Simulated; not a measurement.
# Sc2Co6B4, a composed functional: a self-consistent calculation at fixed positions

Program: an electronic-structure code (development build), plane waves with its own PAW datasets. The cell is a crystal's, with a point defect. It was generated, and needn't be a real material.

## Input

Lengths are in Å, energies in eV and positions fractional. Keys for the starting density, mixing and convergence are left out.

```yaml
crystal:
  lattice:
    - [5.077707, 0.088673, -0.062962]
    - [-2.500399, 4.360006, 3.098535]
    - [2.423722, -4.35723, 3.031626]
  atoms:
    - { symbol: Sc, position: [0.984238, 0.975966, 0.000765] }
    - { symbol: Sc, position: [0.992365, 0.50239, 0.485116] }
    - { symbol: Co, position: [0.481113, 0.257803, 0.267878] }
    - { symbol: Co, position: [0.5387, 0.74405, 0.745709] }
    - { symbol: Co, position: [0.482383, 0.481644, 0.014505] }
    - { symbol: Co, position: [0.482081, 0.022622, 0.526933] }
    - { symbol: B, position: [0.046508, 0.512906, 0.012224] }
    - { symbol: Co, position: [0.94855, 0.991875, 0.508536] }
    - { symbol: B, position: [0.313502, 0.813098, 0.170717] }
    - { symbol: Co, position: [0.303006, 0.3151, 0.643842] }
    - { symbol: B, position: [0.675895, 0.675214, 0.351268] }
    - { symbol: B, position: [0.646269, 0.137846, 0.837458] }
kpoints:
  mp_grid: { grid: [4, 4, 4], shift: [0.5, 0.5, 0.0] }
magnetization:
  spin_polarized: false
scf:
  occupations: { method: fermi_dirac, width: 0.0292 }
  lower_state_search: "off"
hamiltonian:
  pseudopotentials: { kind: paw }
  xc:
    exchange: { pbe: { weight: 1.0, kappa: 1.253, mu: 0.117 } }
    correlation: pbe
basis:
  ecutwfc: 420
```

## Result

- Free energy: -35341.1466 eV per cell, -2945.0956 eV per atom (its zero depends on the PAW datasets)
- Energy extrapolated to zero smearing: -35341.1299 eV per cell
- Valence electrons: 136
- k-points at the start of the run: 32
- Spin: not polarised

Electrons near each atom are the smooth valence density's integral over a sphere (radii in Å: Sc 1.40, Co 1.39, B 1.15). The spheres may overlap, only waves up to 11 Å⁻¹ are summed, and the values aren't ionic charges.

| Atom | Electrons |
|---|---|
| Sc 1 | 9.45 |
| Sc 2 | 9.51 |
| Co 3 | 17.50 |
| Co 4 | 17.36 |
| Co 5 | 17.08 |
| Co 6 | 17.43 |
| B 7 | 2.61 |
| Co 8 | 17.60 |
| B 9 | 2.81 |
| Co 10 | 18.21 |
| B 11 | 2.97 |
| B 12 | 2.91 |

Long-wave Fourier components of the smooth valence density, as its integral over the cell times exp(-iG·r), in electrons:

| h k l | d, Å | Re | Im |
|---|---|---|---|
| 0 1 0 | 5.033 | 6.74 | -13.0 |
| 0 0 1 | 5.026 | -23.3 | 11.1 |
| 1 0 0 | 4.464 | -33.6 | -8.42 |
| 0 1 -1 | 4.401 | -9.92 | 7.18 |
| 1 -1 1 | 4.331 | -12.9 | 10.1 |
| 1 -1 0 | 3.957 | 30.9 | 0.55 |
| 1 0 1 | 3.861 | -3.60 | -1.65 |
| 0 1 1 | 3.064 | -35.0 | 9.92 |
| 1 0 -1 | 2.982 | -10.5 | 6.38 |
| 1 1 0 | 2.943 | -2.35 | 17.6 |
| 1 -2 1 | 2.905 | -10.7 | -10.1 |
| 1 -1 2 | 2.864 | 7.79 | -11.4 |
| 0 2 -1 | 2.648 | -0.90 | 5.80 |
| 0 1 -2 | 2.645 | 19.1 | 0.26 |

This state isn't known to be the ground state.
